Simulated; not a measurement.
# I6Cs2Te, r2SCAN with spin-orbit coupling: a self-consistent calculation at fixed positions

Program: an electronic-structure code (development build), plane waves with its own PAW datasets. The cell matches entry 1534979 of the Crystallography Open Database, at 0.975 times its volume per atom.

## Input

Lengths are in Å, energies in eV and positions fractional. Keys for the starting density, mixing and convergence are left out.

```yaml
crystal:
  lattice:
    - [0.0, 5.801355, 5.801355]
    - [5.801355, 0.0, 5.801355]
    - [5.801355, 5.801355, 0.0]
  atoms:
    - { symbol: I, position: [0.75, 0.25, 0.25] }
    - { symbol: I, position: [0.25, 0.75, 0.25] }
    - { symbol: I, position: [0.25, 0.75, 0.75] }
    - { symbol: I, position: [0.75, 0.25, 0.75] }
    - { symbol: I, position: [0.25, 0.25, 0.75] }
    - { symbol: I, position: [0.75, 0.75, 0.25] }
    - { symbol: Cs, position: [0.25, 0.25, 0.25] }
    - { symbol: Cs, position: [0.75, 0.75, 0.75] }
    - { symbol: Te, position: [0.0, 0.0, 0.0] }
kpoints:
  mp_grid: { grid: [3, 3, 3], shift: [0.0, 0.0, 0.0] }
magnetization:
  noncollinear: true
  spin_orbit: true
scf:
  occupations: { method: fermi_dirac, width: 0.116 }
hamiltonian:
  pseudopotentials: { kind: paw_fr }
  xc: r2scan
basis:
  ecutwfc: 500
```

## Result

- Free energy: -63434.1095 eV per cell, -7048.2344 eV per atom (its zero depends on the PAW datasets)
- Energy extrapolated to zero smearing: -63434.1087 eV per cell
- Valence electrons: 136
- k-points at the start of the run: 4
- Spin: spinor wavefunctions, with every site's spin moment under 0.01 μB

Electrons near each atom are the smooth valence density's integral over a sphere (radii in Å: I 1.40, Cs 1.40, Te 1.40). The spheres may overlap, only waves up to 11 Å⁻¹ are summed, and the values aren't ionic charges.

| Atom | Electrons |
|---|---|
| I 1 | 15.10 |
| I 2 | 15.10 |
| I 3 | 15.10 |
| I 4 | 15.10 |
| I 5 | 15.10 |
| I 6 | 15.10 |
| Cs 7 | 6.68 |
| Cs 8 | 6.68 |
| Te 9 | 13.89 |

Long-wave Fourier components of the smooth valence density, as its integral over the cell times exp(-iG·r), in electrons:

| h k l | d, Å | Re | Im |
|---|---|---|---|
| 0 0 1 | 6.699 | 13.9 | 0.00 |
| 0 1 0 | 6.699 | 13.9 | 0.00 |
| 1 0 0 | 6.699 | 13.9 | 0.00 |
| 1 1 1 | 6.699 | 13.9 | 0.00 |
| 0 1 1 | 5.801 | 29.6 | 0.00 |
| 1 0 1 | 5.801 | 29.6 | 0.00 |
| 1 1 0 | 5.801 | 29.6 | 0.00 |
| 0 1 -1 | 4.102 | -4.37 | 0.00 |
| 1 0 -1 | 4.102 | -4.37 | 0.00 |
| 1 1 2 | 4.102 | -4.37 | 0.00 |
| 1 2 1 | 4.102 | -4.37 | 0.00 |
| 1 -1 0 | 4.102 | -4.37 | 0.00 |
| 2 1 1 | 4.102 | -4.37 | 0.00 |
| 1 1 -1 | 3.498 | 10.4 | 0.00 |

This state isn't known to be the ground state.
